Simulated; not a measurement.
# O4Zn2, r2SCAN: a self-consistent calculation at fixed positions

Program: an electronic-structure code (development build), plane waves with its own PAW datasets. The cell is a known structure type with other elements put in, then strained and with its atoms displaced. It was generated, and needn't be a real material.

## Input

Lengths are in Å, energies in eV and positions fractional. Keys for the starting density, mixing and convergence are left out.

```yaml
crystal:
  lattice:
    - [0.056009, 3.06513, 3.109854]
    - [3.22104, 1.0e-05, 3.165853]
    - [3.178306, 3.078396, 0.042743]
  atoms:
    - { symbol: O, position: [0.591833, 0.66814, 0.636921] }
    - { symbol: O, position: [0.028197, 0.686326, 0.532291] }
    - { symbol: O, position: [0.632004, 0.58058, 0.103546] }
    - { symbol: O, position: [0.620766, 0.145828, 0.592739] }
    - { symbol: Zn, position: [0.965009, 0.026078, 0.992095] }
    - { symbol: Zn, position: [0.272886, 0.269168, 0.253826] }
kpoints:
  mp_grid: { grid: [5, 5, 5], shift: [0.5, 0.0, 0.0] }
magnetization:
  spin_polarized: false
scf:
  occupations: { method: fermi_dirac }
  lower_state_search: "off"
hamiltonian:
  pseudopotentials: { kind: paw }
  xc: r2scan
basis:
  ecutwfc: 500
```

## Result

- Free energy: -8910.1821 eV per cell, -1485.0304 eV per atom (its zero depends on the PAW datasets)
- Energy extrapolated to zero smearing: -8910.1582 eV per cell
- Valence electrons: 48
- k-points at the start of the run: 63
- Spin: not polarised

Electrons near each atom are the smooth valence density's integral over a sphere (radii in Å: O 0.95, Zn 1.40). The spheres may overlap, only waves up to 11 Å⁻¹ are summed, and the values aren't ionic charges.

| Atom | Electrons |
|---|---|
| O 1 | 5.40 |
| O 2 | 5.42 |
| O 3 | 5.38 |
| O 4 | 5.37 |
| Zn 5 | 11.00 |
| Zn 6 | 10.98 |

Long-wave Fourier components of the smooth valence density, as its integral over the cell times exp(-iG·r), in electrons:

| h k l | d, Å | Re | Im |
|---|---|---|---|
| 0 1 0 | 3.639 | 2.36 | -3.49 |
| 1 1 1 | 3.638 | 10.6 | -0.32 |
| 0 0 1 | 3.575 | 0.86 | -4.34 |
| 1 0 0 | 3.554 | 1.48 | 1.56 |
| 0 1 1 | 3.171 | -2.64 | 0.29 |
| 1 1 0 | 3.115 | 0.61 | 2.74 |
| 1 0 1 | 3.072 | -3.03 | 1.12 |
| 1 2 1 | 2.258 | 12.7 | 1.63 |
| 1 1 2 | 2.211 | 11.0 | 2.05 |
| 1 -1 0 | 2.201 | 14.1 | -0.41 |
| 0 1 -1 | 2.192 | 12.1 | -4.80 |
| 1 0 -1 | 2.188 | 13.4 | 1.31 |
| 2 1 1 | 2.183 | 15.0 | -2.94 |
| 1 2 2 | 1.921 | 6.86 | -10.6 |

This state isn't known to be the ground state.
